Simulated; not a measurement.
# Lu2V2O8, r2SCAN: a self-consistent calculation at fixed positions

Program: an electronic-structure code (development build), plane waves with its own PAW datasets. The cell matches entry 9013526 of the Crystallography Open Database, at 1.000 times its volume per atom.

## Input

Lengths are in Å, energies in eV and positions fractional. Keys for the starting density, mixing and convergence are left out.

```yaml
crystal:
  lattice:
    - [-3.52100088, 3.52100088, 3.14356151]
    - [3.52100088, -3.52100088, 3.14356151]
    - [3.52100088, 3.52100088, -3.14356151]
  atoms:
    - { symbol: Lu, position: [0.875, 0.125, 0.75] }
    - { symbol: Lu, position: [0.125, 0.875, 0.25] }
    - { symbol: V, position: [0.625, 0.375, 0.25] }
    - { symbol: V, position: [0.375, 0.625, 0.75] }
    - { symbol: O, position: [0.6452, 0.2083, 0.4369] }
    - { symbol: O, position: [0.2083, 0.2714, 0.5631] }
    - { symbol: O, position: [0.2714, 0.2083, 0.0631] }
    - { symbol: O, position: [0.2083, 0.6452, 0.9369] }
    - { symbol: O, position: [0.3548, 0.7917, 0.5631] }
    - { symbol: O, position: [0.7917, 0.3548, 0.0631] }
    - { symbol: O, position: [0.7286, 0.7917, 0.9369] }
    - { symbol: O, position: [0.7917, 0.7286, 0.4369] }
kpoints:
  mp_grid: { grid: [4, 4, 4], shift: [0.5, 0.5, 0.5] }
magnetization:
  spin_polarized: false
scf:
  occupations: { method: fermi_dirac }
  lower_state_search: "off"
hamiltonian:
  pseudopotentials: { kind: paw }
  xc: r2scan
basis:
  ecutwfc: 500
```

## Result

- Free energy: -39888.1876 eV per cell, -3324.0156 eV per atom (its zero depends on the PAW datasets)
- Energy extrapolated to zero smearing: -39888.1876 eV per cell
- Valence electrons: 124
- k-points at the start of the run: 11
- Spin: not polarised

Electrons near each atom are the smooth valence density's integral over a sphere (radii in Å: Lu 1.40, V 1.40, O 0.95). The spheres may overlap, only waves up to 11 Å⁻¹ are summed, and the values aren't ionic charges.

| Atom | Electrons |
|---|---|
| Lu 1 | 22.84 |
| Lu 2 | 22.84 |
| V 3 | 15.25 |
| V 4 | 15.25 |
| O 5 | 5.80 |
| O 6 | 5.80 |
| O 7 | 5.80 |
| O 8 | 5.80 |
| O 9 | 5.80 |
| O 10 | 5.80 |
| O 11 | 5.80 |
| O 12 | 5.80 |

Long-wave Fourier components of the smooth valence density, as its integral over the cell times exp(-iG·r), in electrons:

| h k l | d, Å | Re | Im |
|---|---|---|---|
| 0 1 0 | 4.690 | 12.3 | 0.00 |
| 0 1 -1 | 4.690 | -12.3 | 0.00 |
| 1 0 0 | 4.690 | 12.3 | 0.00 |
| 1 0 -1 | 4.690 | 12.3 | 0.00 |
| 1 -1 1 | 3.521 | -60.9 | 0.00 |
| 1 -1 -1 | 3.521 | 60.9 | 0.00 |
| 0 1 1 | 2.816 | 2.79 | 0.00 |
| 0 1 -2 | 2.816 | -2.79 | 0.00 |
| 1 0 1 | 2.816 | -2.79 | 0.00 |
| 1 0 -2 | 2.816 | -2.79 | 0.00 |
| 1 -2 0 | 2.816 | -2.79 | 0.00 |
| 1 -2 1 | 2.816 | -2.79 | 0.00 |
| 2 -1 0 | 2.816 | -2.79 | 0.00 |
| 2 -1 -1 | 2.816 | 2.79 | 0.00 |

This state isn't known to be the ground state.
